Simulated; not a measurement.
# In2Zr2, r2SCAN0: a self-consistent calculation at fixed positions

Program: an electronic-structure code (development build), plane waves with its own PAW datasets. The cell is a known structure type with other elements put in, then strained and with its atoms displaced. It was generated, and needn't be a real material.

## Input

Lengths are in Å, energies in eV and positions fractional. Keys for the starting density, mixing and convergence are left out.

```yaml
crystal:
  lattice:
    - [3.638626, 0.006993, -0.006434]
    - [0.006993, 3.624793, 0.021638]
    - [-0.01225, 0.041198, 6.895679]
  atoms:
    - { symbol: In, position: [0.008286, 0.500401, 0.100582] }
    - { symbol: In, position: [0.503468, 0.991175, 0.886839] }
    - { symbol: Zr, position: [0.997991, 0.496502, 0.639728] }
    - { symbol: Zr, position: [0.48854, 0.997162, 0.352777] }
kpoints:
  mp_grid: { grid: [3, 3, 2], shift: [0, 0, 0] }
magnetization:
  spin_polarized: false
scf:
  occupations: { method: fermi_dirac, width: 0.0869 }
hamiltonian:
  pseudopotentials: { kind: paw }
  xc: r2scan0
basis:
  ecutwfc: 500
```

## Result

The hybrid ran on the mesh above. Its free energy and density were then corrected to a 5×5×3 mesh, by adding the change that an r2SCAN run showed between the two meshes.

- Free energy: -19612.0608 eV per cell, -4903.0152 eV per atom (its zero depends on the PAW datasets)
- Valence electrons: 50
- k-points at the start of the run: 10
- Spin: not polarised

Electrons near each atom are the smooth valence density's integral over a sphere (radii in Å: In 1.40, Zr 1.40). The spheres may overlap, only waves up to 11 Å⁻¹ are summed, and the values aren't ionic charges.

| Atom | Electrons |
|---|---|
| In 1 | 11.62 |
| In 2 | 11.63 |
| Zr 3 | 9.82 |
| Zr 4 | 9.81 |

Long-wave Fourier components of the smooth valence density, as its integral over the cell times exp(-iG·r), in electrons:

| h k l | d, Å | Re | Im |
|---|---|---|---|
| 0 0 1 | 6.895 | 5.30 | 0.42 |
| 1 0 0 | 3.639 | 0.01 | -0.68 |
| 0 1 0 | 3.625 | -0.02 | 0.49 |
| 0 0 2 | 3.448 | 0.78 | 0.16 |
| 0 1 1 | 3.224 | -0.26 | 0.50 |
| 1 0 -1 | 3.223 | 0.95 | 0.16 |
| 1 0 1 | 3.213 | -0.65 | -0.14 |
| 0 1 -1 | 3.193 | -0.08 | 0.21 |
| 1 1 0 | 2.573 | -22.4 | -0.45 |
| 1 -1 0 | 2.563 | -22.3 | 0.61 |
| 0 1 2 | 2.513 | -1.90 | 21.2 |
| 1 0 -2 | 2.507 | 1.47 | 21.1 |
| 1 0 2 | 2.498 | 1.28 | -21.0 |
| 0 1 -2 | 2.483 | -0.87 | -20.8 |

This state isn't known to be the ground state.
